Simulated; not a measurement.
# O2SrCr, r2SCAN with spin-orbit coupling: a self-consistent calculation at fixed positions

Program: an electronic-structure code (development build), plane waves with its own PAW datasets. The cell is a known structure type with other elements put in, then strained and with its atoms displaced. It was generated, and needn't be a real material.

## Input

Lengths are in Å, energies in eV and positions fractional. Keys for the starting density, mixing and convergence are left out.

```yaml
crystal:
  lattice:
    - [3.349922, 0.005384, 0.00396]
    - [-1.670298, 2.904374, 0.000915]
    - [0.003458, -1.932497, 5.561297]
  atoms:
    - { symbol: O, position: [0.276942, 0.48729, 0.732099] }
    - { symbol: O, position: [0.800137, 0.546801, 0.267446] }
    - { symbol: Sr, position: [0.044343, 0.057218, 0.995273] }
    - { symbol: Cr, position: [0.544202, 0.059801, 0.498445], spin: 3, spin_axis: [0.00059, -0.32824, 0.94459] }
kpoints:
  mp_grid: { grid: [6, 7, 3], shift: [0.0, 0.5, 0.5] }
magnetization:
  noncollinear: true
  spin_orbit: true
scf:
  occupations: { method: fermi_dirac }
hamiltonian:
  pseudopotentials: { kind: paw_fr }
  xc: r2scan
basis:
  ecutwfc: 500
```

## Result

- Free energy: -8072.6512 eV per cell, -2018.1628 eV per atom (its zero depends on the PAW datasets)
- Energy extrapolated to zero smearing: -8072.6344 eV per cell
- Valence electrons: 36
- k-points at the start of the run: 126
- Spin: spinor wavefunctions
- Total spin moment of the cell: about (0.0, -1.3, 3.8) μB

Electrons near each atom are the smooth valence density's integral over a sphere (radii in Å: O 0.95, Sr 1.40, Cr 1.40). The spheres may overlap, only waves up to 11 Å⁻¹ are summed, and the values aren't ionic charges. The spin moments are the program's own, under a smooth weight round each atom that overlaps its neighbours', so an atom can show some of a neighbour's spin and they needn't add up to the total.

| Atom | Electrons | Spin moment (x, y, z), μB |
|---|---|---|
| O 1 | 5.70 | 0.00, -0.06, 0.16 |
| O 2 | 5.68 | 0.00, -0.06, 0.16 |
| Sr 3 | 8.31 | 0.00, -0.01, 0.01 |
| Cr 4 | 12.90 | 0.00, -1.10, 3.18 |

Long-wave Fourier components of the smooth valence density, as its integral over the cell times exp(-iG·r), in electrons:

| h k l | d, Å | Re | Im |
|---|---|---|---|
| 0 0 1 | 5.563 | -5.77 | 0.10 |
| 1 0 0 | 2.865 | -3.85 | 1.11 |
| 0 1 -1 | 2.863 | -4.96 | 1.80 |
| 1 -1 0 | 2.855 | -3.66 | -0.68 |
| 0 0 2 | 2.782 | 4.69 | 0.39 |
| 0 1 0 | 2.747 | 3.78 | -3.83 |
| 1 0 -1 | 2.742 | 4.16 | -1.70 |
| 1 -1 1 | 2.739 | 4.45 | 2.56 |
| 1 0 1 | 2.388 | 18.2 | -4.72 |
| 0 1 -2 | 2.383 | 17.9 | -5.22 |
| 1 -1 -1 | 2.379 | 18.7 | -0.13 |
| 0 1 1 | 2.194 | -2.28 | 1.54 |
| 1 -1 2 | 2.190 | -3.78 | -0.57 |
| 1 0 -2 | 2.189 | -3.45 | 1.00 |

This state isn't known to be the ground state.
